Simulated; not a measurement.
# Te6Ce2, PBE: a self-consistent calculation at fixed positions

Program: an electronic-structure code (development build), plane waves with its own PAW datasets. The cell matches entry 4124101 of the Crystallography Open Database, at 0.977 times its volume per atom.

## Input

Lengths are in Å, energies in eV and positions fractional. Keys for the starting density, mixing and convergence are left out.

```yaml
crystal:
  lattice:
    - [2.16959857, 12.88552629, 0.0]
    - [2.16959857, -12.88552629, 0.0]
    - [0.0, 0.0, -4.35080616]
  atoms:
    - { symbol: Te, position: [0.99311, 0.85369, 0.25] }
    - { symbol: Te, position: [0.85369, 0.99311, 0.75] }
    - { symbol: Ce, position: [0.08891, 0.75109, 0.75] }
    - { symbol: Ce, position: [0.75109, 0.08891, 0.25] }
    - { symbol: Te, position: [0.35218, 0.49222, 0.25] }
    - { symbol: Te, position: [0.49222, 0.35218, 0.75] }
    - { symbol: Te, position: [0.21373, 0.62207, 0.75] }
    - { symbol: Te, position: [0.62207, 0.21373, 0.25] }
kpoints:
  mp_grid: { grid: [4, 4, 4], shift: [0.5, 0.5, 0.0] }
magnetization:
  spin_polarized: true
scf:
  occupations: { method: methfessel_paxton, width: 0.0383 }
hamiltonian:
  pseudopotentials: { kind: paw }
  xc: pbe
basis:
  ecutwfc: 420
```

## Result

- Free energy: -55038.6355 eV per cell, -6879.8294 eV per atom (its zero depends on the PAW datasets)
- Energy extrapolated to zero smearing: -55038.6352 eV per cell
- Valence electrons: 120
- k-points at the start of the run: 32 (the crystal's symmetry wasn't imposed)
- Spin: collinear
- Total spin moment of the cell: about 0.0 μB

Electrons near each atom are the smooth valence density's integral over a sphere (radii in Å: Te 1.40, Ce 1.40). The spheres may overlap, only waves up to 11 Å⁻¹ are summed, and the values aren't ionic charges. The spin moments are the program's own, from other spheres that don't overlap.

| Atom | Electrons | Spin moment, μB |
|---|---|---|
| Te 1 | 14.05 | -0.03 |
| Te 2 | 14.05 | 0.03 |
| Ce 3 | 9.30 | -0.85 |
| Ce 4 | 9.30 | 0.85 |
| Te 5 | 14.06 | 0.03 |
| Te 6 | 14.06 | -0.03 |
| Te 7 | 14.22 | -0.01 |
| Te 8 | 14.22 | 0.01 |

Long-wave Fourier components of the smooth valence density, as its integral over the cell times exp(-iG·r), in electrons:

| h k l | d, Å | Re | Im |
|---|---|---|---|
| 1 -1 0 | 12.886 | 1.71 | 0.00 |
| 2 -2 0 | 6.443 | -7.35 | 0.00 |
| 3 -3 0 | 4.295 | -23.6 | 0.00 |
| 0 1 0 | 4.279 | 0.23 | -0.16 |
| 1 0 0 | 4.279 | 0.23 | -0.16 |
| 1 -1 1 | 4.122 | -1.08 | 0.00 |
| 1 -1 -1 | 4.122 | 1.08 | 0.00 |
| 1 -2 0 | 3.873 | 3.89 | -2.35 |
| 2 -1 0 | 3.873 | 3.89 | 2.35 |
| 2 -2 1 | 3.606 | 9.24 | 0.00 |
| 2 -2 -1 | 3.606 | -9.24 | 0.00 |
| 2 -3 0 | 3.320 | -12.4 | 7.01 |
| 3 -2 0 | 3.320 | -12.4 | -7.01 |
| 4 -4 0 | 3.221 | -56.0 | 0.00 |

This state isn't known to be the ground state. An open f shell has many self-consistent states, and a run often ends in a higher one.
